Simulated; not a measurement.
# S2Ag2Cu2, r2SCAN +U: a self-consistent calculation at fixed positions

Program: an electronic-structure code (development build), plane waves with its own PAW datasets. The cell matches entry 8103391 of the Crystallography Open Database, at 0.966 times its volume per atom.

## Input

Lengths are in Å, energies in eV and positions fractional. Keys for the starting density, mixing and convergence are left out.

```yaml
crystal:
  lattice:
    - [2.00698355, 3.29224395, 0.0]
    - [2.00698355, -3.29224395, 0.0]
    - [0.0, 0.0, -7.89940815]
  atoms:
    - { symbol: S, position: [0.8, 0.2, 0.75] }
    - { symbol: S, position: [0.2, 0.8, 0.25] }
    - { symbol: Ag, position: [0.0, 0.0, 0.0] }
    - { symbol: Ag, position: [0.0, 0.0, 0.5] }
    - { symbol: Cu, position: [0.46, 0.54, 0.75] }
    - { symbol: Cu, position: [0.54, 0.46, 0.25] }
kpoints:
  mp_grid: { grid: [5, 5, 3], shift: [0.5, 0.5, 0.0] }
magnetization:
  spin_polarized: true
scf:
  occupations: { method: fermi_dirac, width: 0.0588 }
hamiltonian:
  pseudopotentials: { kind: paw }
  xc: r2scan
  hubbard:
    projectors: all-electron-ortho-atomic
    sites: [{ species: Cu, l: d, u_eff: 2.95 }]
basis:
  ecutwfc: 500
```

## Result

- Free energy: -30282.4608 eV per cell, -5047.0768 eV per atom (its zero depends on the PAW datasets)
- Energy extrapolated to zero smearing: -30282.4608 eV per cell
- Valence electrons: 88
- k-points at the start of the run: 18
- Spin: collinear, with every site's spin moment under 0.01 μB

Electrons near each atom are the smooth valence density's integral over a sphere (radii in Å: S 1.32, Ag 1.40, Cu 1.40). The spheres may overlap, only waves up to 11 Å⁻¹ are summed, and the values aren't ionic charges.

| Atom | Electrons |
|---|---|
| S 1 | 5.63 |
| S 2 | 5.63 |
| Ag 3 | 18.11 |
| Ag 4 | 18.11 |
| Cu 5 | 18.81 |
| Cu 6 | 18.81 |

Long-wave Fourier components of the smooth valence density, as its integral over the cell times exp(-iG·r), in electrons:

| h k l | d, Å | Re | Im |
|---|---|---|---|
| 0 0 2 | 3.950 | -10.2 | 0.00 |
| 0 1 0 | 3.427 | -0.34 | 0.00 |
| 1 0 0 | 3.427 | -0.34 | 0.00 |
| 1 -1 0 | 3.292 | 48.6 | 0.00 |
| 0 1 1 | 3.144 | -2.05 | 0.00 |
| 0 1 -1 | 3.144 | 2.05 | 0.00 |
| 1 0 1 | 3.144 | 2.05 | 0.00 |
| 1 0 -1 | 3.144 | -2.05 | 0.00 |
| 1 -1 1 | 3.039 | -17.3 | 0.00 |
| 1 -1 -1 | 3.039 | 17.3 | 0.00 |
| 0 1 2 | 2.589 | 47.6 | 0.00 |
| 0 1 -2 | 2.589 | 47.6 | 0.00 |
| 1 0 2 | 2.589 | 47.6 | 0.00 |
| 1 0 -2 | 2.589 | 47.6 | 0.00 |

This state isn't known to be the ground state.
